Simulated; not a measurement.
# Se4Eu2, r2SCAN: a self-consistent calculation at fixed positions

Program: an electronic-structure code (development build), plane waves with its own PAW datasets. The cell is a known structure type with other elements put in, then strained and with its atoms displaced. It was generated, and needn't be a real material.

## Input

Lengths are in Å, energies in eV and positions fractional. Keys for the starting density, mixing and convergence are left out.

```yaml
crystal:
  lattice:
    - [4.408723, 0.032518, -0.005393]
    - [0.032518, 4.182539, 0.020066]
    - [-0.01102, 0.040999, 8.807536]
  atoms:
    - { symbol: Se, position: [0.990963, 0.021274, 0.0023] }
    - { symbol: Se, position: [0.480382, 0.456535, 0.997213] }
    - { symbol: Se, position: [0.428502, 0.989346, 0.633043] }
    - { symbol: Se, position: [0.962719, 0.489623, 0.393723] }
    - { symbol: Eu, position: [0.518158, 0.936264, 0.278804] }
    - { symbol: Eu, position: [0.973385, 0.5211, 0.753593] }
kpoints:
  mp_grid: { grid: [4, 4, 2], shift: [0.0, 0.5, 0.5] }
magnetization:
  spin_polarized: false
scf:
  occupations: { method: fermi_dirac, width: 0.0222 }
  lower_state_search: standard
hamiltonian:
  pseudopotentials: { kind: paw }
  xc: r2scan
basis:
  ecutwfc: 500
```

## Result

- Free energy: -39467.5812 eV per cell, -6577.9302 eV per atom (its zero depends on the PAW datasets)
- Energy extrapolated to zero smearing: -39467.5812 eV per cell
- Valence electrons: 98
- k-points at the start of the run: 16
- Spin: not polarised

Electrons near each atom are the smooth valence density's integral over a sphere (radii in Å: Se 1.40, Eu 1.40). The spheres may overlap, only waves up to 11 Å⁻¹ are summed, and the values aren't ionic charges.

| Atom | Electrons |
|---|---|
| Se 1 | 14.91 |
| Se 2 | 14.90 |
| Se 3 | 15.00 |
| Se 4 | 15.02 |
| Eu 5 | 14.52 |
| Eu 6 | 14.57 |

Long-wave Fourier components of the smooth valence density, as its integral over the cell times exp(-iG·r), in electrons:

| h k l | d, Å | Re | Im |
|---|---|---|---|
| 0 0 1 | 8.807 | 5.70 | 2.19 |
| 1 0 0 | 4.408 | 0.97 | -0.05 |
| 0 0 2 | 4.404 | 4.03 | 4.76 |
| 0 1 0 | 4.182 | -0.52 | 1.20 |
| 1 0 -1 | 3.946 | -4.98 | -5.92 |
| 1 0 1 | 3.938 | 5.79 | 6.63 |
| 0 1 1 | 3.792 | 1.39 | -10.6 |
| 0 1 -1 | 3.764 | -2.14 | -0.72 |
| 1 0 -2 | 3.119 | 10.9 | -19.3 |
| 1 0 2 | 3.111 | -4.76 | 14.6 |
| 1 1 0 | 3.057 | -18.0 | -8.40 |
| 0 1 2 | 3.047 | -2.03 | -29.1 |
| 0 1 -2 | 3.018 | -2.19 | 10.1 |
| 1 -1 0 | 3.011 | -16.9 | -3.60 |

This state isn't known to be the ground state.
